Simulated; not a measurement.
# HK2Cl6, PBE: a self-consistent calculation at fixed positions

Program: an electronic-structure code (development build), plane waves with its own PAW datasets. The cell is a known structure type with other elements put in, then strained and with its atoms displaced. It was generated, and needn't be a real material.

## Input

Lengths are in Å, energies in eV and positions fractional. Keys for the starting density, mixing and convergence are left out.

```yaml
crystal:
  lattice:
    - [-0.196178, 4.775316, 4.951693]
    - [4.591466, -0.124226, 4.879741]
    - [4.550636, 4.662534, -0.083396]
  atoms:
    - { symbol: H, position: [0.002619, 0.001014, 0.993082] }
    - { symbol: K, position: [0.248236, 0.257954, 0.247287] }
    - { symbol: K, position: [0.753218, 0.747292, 0.750964] }
    - { symbol: Cl, position: [0.760297, 0.235913, 0.246306] }
    - { symbol: Cl, position: [0.239471, 0.760481, 0.234115] }
    - { symbol: Cl, position: [0.241295, 0.761149, 0.748552] }
    - { symbol: Cl, position: [0.762605, 0.23805, 0.756194] }
    - { symbol: Cl, position: [0.227967, 0.246571, 0.755325] }
    - { symbol: Cl, position: [0.765622, 0.755713, 0.242891] }
kpoints:
  mp_grid: { grid: [3, 3, 3], shift: [0.0, 0.0, 0.0] }
magnetization:
  spin_polarized: false
scf:
  occupations: { method: fermi_dirac }
  lower_state_search: "off"
hamiltonian:
  pseudopotentials: { kind: paw }
  xc: pbe
basis:
  ecutwfc: 420
```

## Result

- Free energy: -9572.6652 eV per cell, -1063.6295 eV per atom (its zero depends on the PAW datasets)
- Energy extrapolated to zero smearing: -9572.4489 eV per cell
- Valence electrons: 61
- k-points at the start of the run: 14
- Spin: not polarised

Electrons near each atom are the smooth valence density's integral over a sphere (radii in Å: H 0.66, K 1.40, Cl 1.28). The spheres may overlap, only waves up to 11 Å⁻¹ are summed, and the values aren't ionic charges.

| Atom | Electrons |
|---|---|
| H 1 | 0.33 |
| K 2 | 7.80 |
| K 3 | 7.80 |
| Cl 4 | 5.99 |
| Cl 5 | 6.00 |
| Cl 6 | 5.99 |
| Cl 7 | 6.00 |
| Cl 8 | 6.03 |
| Cl 9 | 6.03 |

Long-wave Fourier components of the smooth valence density, as its integral over the cell times exp(-iG·r), in electrons:

| h k l | d, Å | Re | Im |
|---|---|---|---|
| 1 0 0 | 5.690 | 3.88 | 0.00 |
| 0 1 0 | 5.578 | 2.30 | 0.01 |
| 0 0 1 | 5.506 | 2.22 | 0.06 |
| 1 1 1 | 5.381 | 3.15 | 0.07 |
| 1 1 0 | 4.955 | -2.17 | 0.16 |
| 1 0 1 | 4.777 | -2.15 | 0.15 |
| 0 1 1 | 4.663 | -2.14 | 0.26 |
| 1 0 -1 | 3.452 | 3.66 | -0.40 |
| 0 1 -1 | 3.445 | 3.55 | -0.02 |
| 2 1 1 | 3.433 | 3.76 | -0.59 |
| 1 -1 0 | 3.424 | 3.74 | 0.56 |
| 1 2 1 | 3.342 | 3.56 | -0.41 |
| 1 1 2 | 3.256 | 3.55 | -0.63 |
| 2 1 0 | 3.000 | -0.57 | -0.08 |

This state isn't known to be the ground state.
